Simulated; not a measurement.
# MgAlF5, r2SCAN: a self-consistent calculation at fixed positions

Program: an electronic-structure code (development build), plane waves with its own PAW datasets. The cell is strained, with displaced atoms. It was generated, and needn't be a real material.

## Input

Lengths are in Å, energies in eV and positions fractional. Keys for the starting density, mixing and convergence are left out.

```yaml
crystal:
  lattice:
    - [-0.001428, -0.000828, 3.535413]
    - [3.590705, -3.019696, 1.766958]
    - [3.641183, 3.077918, -1.769887]
  atoms:
    - { symbol: Mg, position: [0.998389, 0.996238, 0.003099] }
    - { symbol: Al, position: [0.972631, 0.506809, 0.511538] }
    - { symbol: F, position: [0.057345, 0.72493, 0.76191] }
    - { symbol: F, position: [0.989296, 0.281606, 0.251825] }
    - { symbol: F, position: [0.517289, 0.494449, 0.504626] }
    - { symbol: F, position: [0.720447, 0.806402, 0.206708] }
    - { symbol: F, position: [0.297534, 0.229877, 0.799771] }
kpoints:
  mp_grid: { grid: [6, 4, 4], shift: [0.0, 0.5, 0.0] }
magnetization:
  spin_polarized: false
scf:
  occupations: { method: fermi_dirac }
  lower_state_search: "off"
hamiltonian:
  pseudopotentials: { kind: paw }
  xc: r2scan
basis:
  ecutwfc: 500
```

## Result

- Free energy: -6527.2124 eV per cell, -932.4589 eV per atom (its zero depends on the PAW datasets)
- Energy extrapolated to zero smearing: -6527.2124 eV per cell
- Valence electrons: 48
- k-points at the start of the run: 48
- Spin: not polarised

Electrons near each atom are the smooth valence density's integral over a sphere (radii in Å: Mg 1.40, Al 1.40, F 0.96). The spheres may overlap, only waves up to 11 Å⁻¹ are summed, and the values aren't ionic charges.

| Atom | Electrons |
|---|---|
| Mg 1 | 9.52 |
| Al 2 | 5.76 |
| F 3 | 6.87 |
| F 4 | 6.84 |
| F 5 | 6.90 |
| F 6 | 6.81 |
| F 7 | 6.84 |

Long-wave Fourier components of the smooth valence density, as its integral over the cell times exp(-iG·r), in electrons:

| h k l | d, Å | Re | Im |
|---|---|---|---|
| 0 0 1 | 4.698 | 4.64 | 0.01 |
| 0 1 0 | 4.624 | 1.27 | -0.32 |
| 0 1 1 | 3.616 | 14.1 | -0.85 |
| 1 0 -1 | 3.177 | -1.08 | 0.25 |
| 1 1 0 | 3.175 | 1.52 | 1.60 |
| 1 1 -1 | 3.059 | 9.85 | -0.14 |
| 1 0 0 | 3.058 | 10.1 | -0.67 |
| 0 1 -1 | 3.048 | 14.5 | 1.84 |
| 0 0 2 | 2.349 | -6.13 | 0.57 |
| 1 0 -2 | 2.345 | -10.8 | 1.23 |
| 1 1 1 | 2.343 | -10.1 | 3.08 |
| 1 -1 -1 | 2.326 | -8.78 | 1.20 |
| 1 2 0 | 2.325 | -9.55 | 2.96 |
| 0 2 0 | 2.312 | -5.75 | 2.85 |

This state isn't known to be the ground state.
